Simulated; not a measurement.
# Pd2Pb4, r2SCAN: a self-consistent calculation at fixed positions

Program: an electronic-structure code (development build), plane waves with its own PAW datasets. The cell is strained, with displaced atoms. It was generated, and needn't be a real material.

## Input

Lengths are in Å, energies in eV and positions fractional. Keys for the starting density, mixing and convergence are left out.

```yaml
crystal:
  lattice:
    - [-3.415649, 3.473757, 3.046499]
    - [3.378058, -3.430945, 2.952049]
    - [3.548315, 3.563612, -2.996207]
  atoms:
    - { symbol: Pd, position: [0.196519, 0.252121, 0.012773] }
    - { symbol: Pd, position: [0.703559, 0.697854, 0.987051] }
    - { symbol: Pb, position: [0.670505, 0.133656, 0.822375] }
    - { symbol: Pb, position: [0.136223, 0.36846, 0.528468] }
    - { symbol: Pb, position: [0.230704, 0.771107, 0.052944] }
    - { symbol: Pb, position: [0.869429, 0.666743, 0.487504] }
kpoints:
  mp_grid: { grid: [4, 4, 4], shift: [0.0, 0.5, 0.5] }
magnetization:
  spin_polarized: false
scf:
  occupations: { method: cold, width: 0.0359 }
  lower_state_search: "off"
hamiltonian:
  pseudopotentials: { kind: paw }
  xc: r2scan
basis:
  ecutwfc: 500
```

## Result

- Free energy: -61654.7543 eV per cell, -10275.7924 eV per atom (its zero depends on the PAW datasets)
- Energy extrapolated to zero smearing: -61654.7541 eV per cell
- Valence electrons: 92
- k-points at the start of the run: 32
- Spin: not polarised

Electrons near each atom are the smooth valence density's integral over a sphere (radii in Å: Pd 1.40, Pb 1.40). The spheres may overlap, only waves up to 11 Å⁻¹ are summed, and the values aren't ionic charges.

| Atom | Electrons |
|---|---|
| Pd 1 | 17.32 |
| Pd 2 | 17.27 |
| Pb 3 | 12.07 |
| Pb 4 | 12.09 |
| Pb 5 | 12.13 |
| Pb 6 | 12.06 |

Long-wave Fourier components of the smooth valence density, as the integral over the cell of the density times exp(-iG·r), in electrons:

| h k l | d, Å | Re | Im |
|---|---|---|---|
| 0 0 1 | 5.030 | 24.0 | 7.32 |
| 1 -1 0 | 4.842 | 13.0 | 4.81 |
| 1 0 0 | 4.597 | 10.8 | -1.26 |
| 1 0 -1 | 4.562 | -2.24 | -0.42 |
| 0 1 -1 | 4.531 | 1.40 | -0.45 |
| 0 1 0 | 4.504 | -8.79 | 3.08 |
| 1 -1 1 | 3.517 | 5.89 | -2.17 |
| 1 -1 -1 | 3.461 | 14.3 | 7.28 |
| 1 1 -1 | 2.999 | 8.24 | -8.53 |
| 1 0 1 | 2.821 | -17.6 | -7.04 |
| 0 1 -2 | 2.804 | -15.8 | 5.53 |
| 1 0 -2 | 2.797 | 27.2 | -3.84 |
| 0 1 1 | 2.785 | 13.8 | 5.68 |
| 2 -1 0 | 2.767 | 15.3 | 2.85 |

This state isn't known to be the ground state.
